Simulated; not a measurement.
# Cs2AgAuZn6, a composed functional: a self-consistent calculation at fixed positions

Program: an electronic-structure code (development build), plane waves with its own PAW datasets. The cell is a known structure type with other elements put in, at an estimated volume. It was generated, and needn't be a real material.

## Input

Lengths are in Å, energies in eV and positions fractional. Keys for the starting density, mixing and convergence are left out.

```yaml
crystal:
  lattice:
    - [0.0, 4.746106, 4.746106]
    - [4.746106, 0.0, 4.746106]
    - [4.746106, 4.746106, 0.0]
  atoms:
    - { symbol: Cs, position: [0.25, 0.25, 0.25] }
    - { symbol: Cs, position: [0.75, 0.75, 0.75] }
    - { symbol: Ag, position: [0.5, 0.5, 0.5] }
    - { symbol: Au, position: [0.0, 0.0, 0.0] }
    - { symbol: Zn, position: [0.76, 0.24, 0.24] }
    - { symbol: Zn, position: [0.24, 0.76, 0.24] }
    - { symbol: Zn, position: [0.24, 0.76, 0.76] }
    - { symbol: Zn, position: [0.76, 0.24, 0.76] }
    - { symbol: Zn, position: [0.24, 0.24, 0.76] }
    - { symbol: Zn, position: [0.76, 0.76, 0.24] }
kpoints:
  mp_grid: { grid: [4, 4, 4], shift: [0.0, 0.0, 0.0] }
magnetization:
  spin_polarized: false
scf:
  occupations: { method: fermi_dirac }
  lower_state_search: "off"
hamiltonian:
  pseudopotentials: { kind: paw }
  xc:
    exchange: { pbe: { weight: 1.0, kappa: 1.13, mu: 0.2783 } }
    correlation: { pbe: { weight: 1.0, beta: 0.0383 } }
basis:
  ecutwfc: 420
```

## Result

- Free energy: -52569.1272 eV per cell, -5256.9127 eV per atom (its zero depends on the PAW datasets)
- Energy extrapolated to zero smearing: -52569.0883 eV per cell
- Valence electrons: 128
- k-points at the start of the run: 8
- Spin: not polarised

Electrons near each atom are the smooth valence density's integral over a sphere (radii in Å: Cs 1.40, Ag 1.40, Au 1.40, Zn 1.40). The spheres may overlap, only waves up to 11 Å⁻¹ are summed, and the values aren't ionic charges.

| Atom | Electrons |
|---|---|
| Cs 1 | 6.76 |
| Cs 2 | 6.76 |
| Ag 3 | 18.48 |
| Au 4 | 18.68 |
| Zn 5 | 11.52 |
| Zn 6 | 11.52 |
| Zn 7 | 11.52 |
| Zn 8 | 11.52 |
| Zn 9 | 11.52 |
| Zn 10 | 11.52 |

Long-wave Fourier components of the smooth valence density, as its integral over the cell times exp(-iG·r), in electrons:

| h k l | d, Å | Re | Im |
|---|---|---|---|
| 0 0 1 | 5.480 | 3.56 | 0.00 |
| 0 1 0 | 5.480 | 3.56 | 0.00 |
| 1 0 0 | 5.480 | 3.56 | 0.00 |
| 1 1 1 | 5.480 | 3.56 | 0.00 |
| 0 1 1 | 4.746 | 41.1 | 0.00 |
| 1 0 1 | 4.746 | 41.1 | 0.00 |
| 1 1 0 | 4.746 | 41.1 | 0.00 |
| 0 1 -1 | 3.356 | 16.2 | 0.00 |
| 1 0 -1 | 3.356 | 16.2 | 0.00 |
| 1 1 2 | 3.356 | 16.2 | 0.00 |
| 1 2 1 | 3.356 | 16.2 | 0.00 |
| 1 -1 0 | 3.356 | 16.2 | 0.00 |
| 2 1 1 | 3.356 | 16.2 | 0.00 |
| 0 1 2 | 2.862 | -1.95 | 0.00 |

This state isn't known to be the ground state.
